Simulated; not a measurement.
# Bi2Ag2Tm2, a composed functional: a self-consistent calculation at fixed positions

Program: an electronic-structure code (development build), plane waves with its own PAW datasets. The cell is a known structure type with other elements put in, then strained and with its atoms displaced. It was generated, and needn't be a real material.

## Input

Lengths are in Å, energies in eV and positions fractional. Keys for the starting density, mixing and convergence are left out.

```yaml
crystal:
  lattice:
    - [4.605882, 0.035325, -0.006738]
    - [-2.272349, 4.060573, -0.088412]
    - [-0.011245, -0.176865, 7.871313]
  atoms:
    - { symbol: Bi, position: [0.335069, 0.659996, 0.247855] }
    - { symbol: Bi, position: [0.664708, 0.344916, 0.747053] }
    - { symbol: Ag, position: [0.322441, 0.653914, 0.74253] }
    - { symbol: Ag, position: [0.657918, 0.331607, 0.2439] }
    - { symbol: Tm, position: [0.99412, 0.999439, 0.005024] }
    - { symbol: Tm, position: [0.995855, 0.003141, 0.500258] }
kpoints:
  mp_grid: { grid: [5, 5, 3], shift: [0.5, 0.0, 0.5] }
magnetization:
  spin_polarized: false
scf:
  occupations: { method: fermi_dirac }
  lower_state_search: standard
hamiltonian:
  pseudopotentials: { kind: paw }
  xc: { exchange: r2scan, correlation: pbe }
basis:
  ecutwfc: 500
```

## Result

- Free energy: -65868.0158 eV per cell, -10978.0026 eV per atom (its zero depends on the PAW datasets)
- Energy extrapolated to zero smearing: -65867.7254 eV per cell
- Valence electrons: 114
- k-points at the start of the run: 38
- Spin: not polarised

Electrons near each atom are the smooth valence density's integral over a sphere (radii in Å: Bi 1.40, Ag 1.40, Tm 1.40). The spheres may overlap, only waves up to 11 Å⁻¹ are summed, and the values aren't ionic charges.

| Atom | Electrons |
|---|---|
| Bi 1 | 13.11 |
| Bi 2 | 13.10 |
| Ag 3 | 18.24 |
| Ag 4 | 18.24 |
| Tm 5 | 20.82 |
| Tm 6 | 20.83 |

Long-wave Fourier components of the smooth valence density, as its integral over the cell times exp(-iG·r), in electrons:

| h k l | d, Å | Re | Im |
|---|---|---|---|
| 0 0 1 | 7.865 | -0.23 | -0.65 |
| 0 1 0 | 4.075 | 9.06 | -0.85 |
| 1 0 0 | 4.036 | 10.9 | 0.22 |
| 1 -1 0 | 3.984 | 12.9 | 1.06 |
| 0 0 2 | 3.933 | -13.8 | -4.38 |
| 0 1 -1 | 3.686 | 8.27 | 1.51 |
| 1 0 -1 | 3.627 | -8.28 | -0.01 |
| 1 -1 1 | 3.583 | -7.79 | -1.65 |
| 1 0 1 | 3.556 | 8.32 | 1.96 |
| 0 1 1 | 3.554 | -8.05 | -2.21 |
| 1 -1 -1 | 3.526 | 8.00 | -0.36 |
| 0 1 -2 | 2.896 | 52.2 | -0.12 |
| 1 0 -2 | 2.851 | 50.4 | 1.47 |
| 1 -1 2 | 2.827 | 48.5 | 1.68 |

This state isn't known to be the ground state.
